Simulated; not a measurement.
# Li2Cl2, a composed functional: a self-consistent calculation at fixed positions

Program: an electronic-structure code (development build), plane waves with its own PAW datasets. The cell is disordered. It was generated, and needn't be a real material.

## Input

Lengths are in Å, energies in eV and positions fractional. Keys for the starting density, mixing and convergence are left out.

```yaml
crystal:
  lattice:
    - [4.884194, -0.000118, 0.410919]
    - [0.503737, 4.079973, 0.265928]
    - [0.338495, 0.040782, 3.484384]
  atoms:
    - { symbol: Li, position: [0.747202, 0.795894, 0.463879] }
    - { symbol: Li, position: [0.053902, 0.274076, 0.148002] }
    - { symbol: Cl, position: [0.434325, 0.332525, 0.562824] }
    - { symbol: Cl, position: [0.366779, 0.737445, 0.049058] }
kpoints:
  mp_grid: { grid: [4, 5, 5], shift: [0.5, 0.5, 0.0] }
magnetization:
  spin_polarized: false
scf:
  occupations: { method: fermi_dirac }
  lower_state_search: "off"
hamiltonian:
  pseudopotentials: { kind: paw }
  xc:
    exchange: { pbe: { weight: 1.0, kappa: 0.817, mu: 0.2786 } }
    correlation: { pbe: { weight: 1.0, beta: 0.0654 } }
basis:
  ecutwfc: 420
```

## Result

- Free energy: -2596.8405 eV per cell, -649.2101 eV per atom (its zero depends on the PAW datasets)
- Energy extrapolated to zero smearing: -2596.8175 eV per cell
- Valence electrons: 20
- k-points at the start of the run: 50
- Spin: not polarised

Electrons near each atom are the smooth valence density's integral over a sphere (radii in Å: Li 1.40, Cl 1.28). The spheres may overlap, only waves up to 11 Å⁻¹ are summed, and the values aren't ionic charges.

| Atom | Electrons |
|---|---|
| Li 1 | 2.59 |
| Li 2 | 2.59 |
| Cl 3 | 6.35 |
| Cl 4 | 6.35 |

Long-wave Fourier components of the smooth valence density, as its integral over the cell times exp(-iG·r), in electrons:

| h k l | d, Å | Re | Im |
|---|---|---|---|
| 1 0 0 | 4.790 | -6.65 | -4.79 |
| 0 1 0 | 4.077 | -2.40 | 0.54 |
| 0 0 1 | 3.436 | -0.61 | -1.66 |
| 1 1 0 | 3.295 | 0.81 | 0.35 |
| 1 0 1 | 3.050 | 1.49 | -5.32 |
| 1 -1 0 | 2.944 | 2.36 | 2.65 |
| 0 1 1 | 2.718 | 1.45 | 2.25 |
| 1 1 1 | 2.612 | 0.27 | -5.06 |
| 1 0 -1 | 2.591 | 1.91 | -1.29 |
| 0 1 -1 | 2.546 | -0.34 | 2.57 |
| 2 0 0 | 2.395 | 0.92 | 2.77 |
| 1 -1 1 | 2.301 | -1.99 | 3.70 |
| 1 1 -1 | 2.198 | 4.36 | -4.62 |
| 2 1 0 | 2.176 | -2.75 | -4.58 |

This state isn't known to be the ground state.
